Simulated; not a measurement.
# CaS, r2SCAN: a self-consistent calculation at fixed positions

Program: an electronic-structure code (development build), plane waves with its own PAW datasets. The cell is strained, with displaced atoms. It was generated, and needn't be a real material.

## Input

Lengths are in Å, energies in eV and positions fractional. Keys for the starting density, mixing and convergence are left out.

```yaml
crystal:
  lattice:
    - [-0.005286, 2.839157, 2.751217]
    - [2.87773, -0.040036, 2.785967]
    - [2.886323, 2.8825, -0.048628]
  atoms:
    - { symbol: Ca, position: [0.929834, 0.096804, 0.860794] }
    - { symbol: S, position: [0.589614, 0.562583, 0.400741] }
kpoints:
  mp_grid: { grid: [6, 5, 5], shift: [0.0, 0.0, 0.5] }
magnetization:
  spin_polarized: false
scf:
  occupations: { method: cold, width: 0.0579 }
  lower_state_search: "off"
hamiltonian:
  pseudopotentials: { kind: paw }
  xc: r2scan
basis:
  ecutwfc: 500
```

## Result

- Free energy: -2731.4857 eV per cell, -1365.7429 eV per atom (its zero depends on the PAW datasets)
- Energy extrapolated to zero smearing: -2731.4857 eV per cell
- Valence electrons: 16
- k-points at the start of the run: 76
- Spin: not polarised

Electrons near each atom are the smooth valence density's integral over a sphere (radii in Å: Ca 1.40, S 1.32). The spheres may overlap, only waves up to 11 Å⁻¹ are summed, and the values aren't ionic charges.

| Atom | Electrons |
|---|---|
| Ca 1 | 8.64 |
| S 2 | 5.51 |

Long-wave Fourier components of the smooth valence density, as the integral over the cell of the density times exp(-iG·r), in electrons:

| h k l | d, Å | Re | Im |
|---|---|---|---|
| 0 0 1 | 3.332 | 1.28 | 2.79 |
| 0 1 0 | 3.319 | 2.01 | -2.25 |
| 1 0 0 | 3.264 | 2.81 | 4.28 |
| 1 1 1 | 3.256 | 1.62 | 4.97 |
| 0 1 1 | 2.885 | 7.77 | 2.02 |
| 1 0 1 | 2.880 | 3.90 | 5.35 |
| 1 1 0 | 2.792 | 6.57 | -2.84 |
| 1 1 2 | 2.039 | 0.78 | 3.92 |
| 1 -1 0 | 2.037 | 2.66 | 3.03 |
| 0 1 -1 | 2.035 | 0.75 | -4.31 |
| 1 0 -1 | 2.011 | 3.58 | -2.27 |
| 1 2 1 | 2.001 | 4.16 | -0.17 |
| 2 1 1 | 1.976 | 1.88 | 2.64 |
| 1 0 2 | 1.748 | -1.84 | 2.24 |

This state isn't known to be the ground state.
